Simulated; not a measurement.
# Os8C4, r2SCAN: a self-consistent calculation at fixed positions

Program: an electronic-structure code (development build), plane waves with its own PAW datasets. The cell is a slab in vacuum. It was generated, and needn't be a real material.

## Input

Lengths are in Å, energies in eV and positions fractional. Keys for the starting density, mixing and convergence are left out.

```yaml
crystal:
  lattice:
    - [4.462663, 0.0, 0.0]
    - [0.01121, 4.89988, 0.0]
    - [0.0, 0.0, 18.457886]
  atoms:
    - { symbol: Os, position: [0.754717, 0.069001, 0.189112] }
    - { symbol: Os, position: [0.727787, 0.613496, 0.276012] }
    - { symbol: Os, position: [0.292711, 0.906779, 0.266027] }
    - { symbol: Os, position: [0.22303, 0.43889, 0.196003] }
    - { symbol: Os, position: [0.227511, 0.922326, 0.116433] }
    - { symbol: Os, position: [0.256285, 0.401997, 0.046981] }
    - { symbol: Os, position: [0.733712, 0.061217, 0.036237] }
    - { symbol: Os, position: [0.719403, 0.56931, 0.126778] }
    - { symbol: C, position: [0.006792, 0.230668, 0.263757] }
    - { symbol: C, position: [0.484107, 0.760751, 0.19817] }
    - { symbol: C, position: [0.001907, 0.782828, 0.048964] }
    - { symbol: C, position: [0.516828, 0.241917, 0.113276] }
kpoints:
  mp_grid: { grid: [4, 4, 1], shift: [0.5, 0.0, 0.0] }
magnetization:
  spin_polarized: false
scf:
  occupations: { method: fermi_dirac, width: 0.0159 }
  lower_state_search: "off"
hamiltonian:
  pseudopotentials: { kind: paw }
  xc: r2scan
basis:
  ecutwfc: 500
```

## Result

- Free energy: -92164.3531 eV per cell, -7680.3628 eV per atom (its zero depends on the PAW datasets)
- Energy extrapolated to zero smearing: -92164.3475 eV per cell
- Valence electrons: 144
- k-points at the start of the run: 8
- Spin: not polarised

Electrons near each atom are the smooth valence density's integral over a sphere (radii in Å: Os 1.40, C 1.06). The spheres may overlap, only waves up to 11 Å⁻¹ are summed, and the values aren't ionic charges.

| Atom | Electrons |
|---|---|
| Os 1 | 15.86 |
| Os 2 | 15.10 |
| Os 3 | 15.79 |
| Os 4 | 15.69 |
| Os 5 | 15.98 |
| Os 6 | 15.20 |
| Os 7 | 15.37 |
| Os 8 | 15.79 |
| C 9 | 4.21 |
| C 10 | 5.42 |
| C 11 | 4.56 |
| C 12 | 4.97 |

Long-wave Fourier components of the smooth valence density, as its integral over the cell times exp(-iG·r), in electrons:

| h k l | d, Å | Re | Im |
|---|---|---|---|
| 0 0 1 | 18.458 | 67.7 | -102 |
| 0 0 2 | 9.229 | -27.2 | -64.1 |
| 0 0 3 | 6.153 | -14.1 | -2.16 |
| 0 1 0 | 4.900 | 3.32 | 4.41 |
| 0 1 1 | 4.736 | 12.4 | -7.59 |
| 0 1 -1 | 4.736 | -5.46 | -6.63 |
| 0 0 4 | 4.614 | 14.1 | -13.2 |
| 1 0 0 | 4.463 | -4.72 | 0.15 |
| 1 0 1 | 4.338 | -1.53 | 3.79 |
| 1 0 -1 | 4.338 | -0.84 | -4.87 |
| 0 1 2 | 4.328 | -1.39 | -14.7 |
| 0 1 -2 | 4.328 | 7.09 | -12.4 |
| 1 0 2 | 4.018 | 1.12 | 2.43 |
| 1 0 -2 | 4.018 | 4.73 | -1.99 |

This state isn't known to be the ground state.
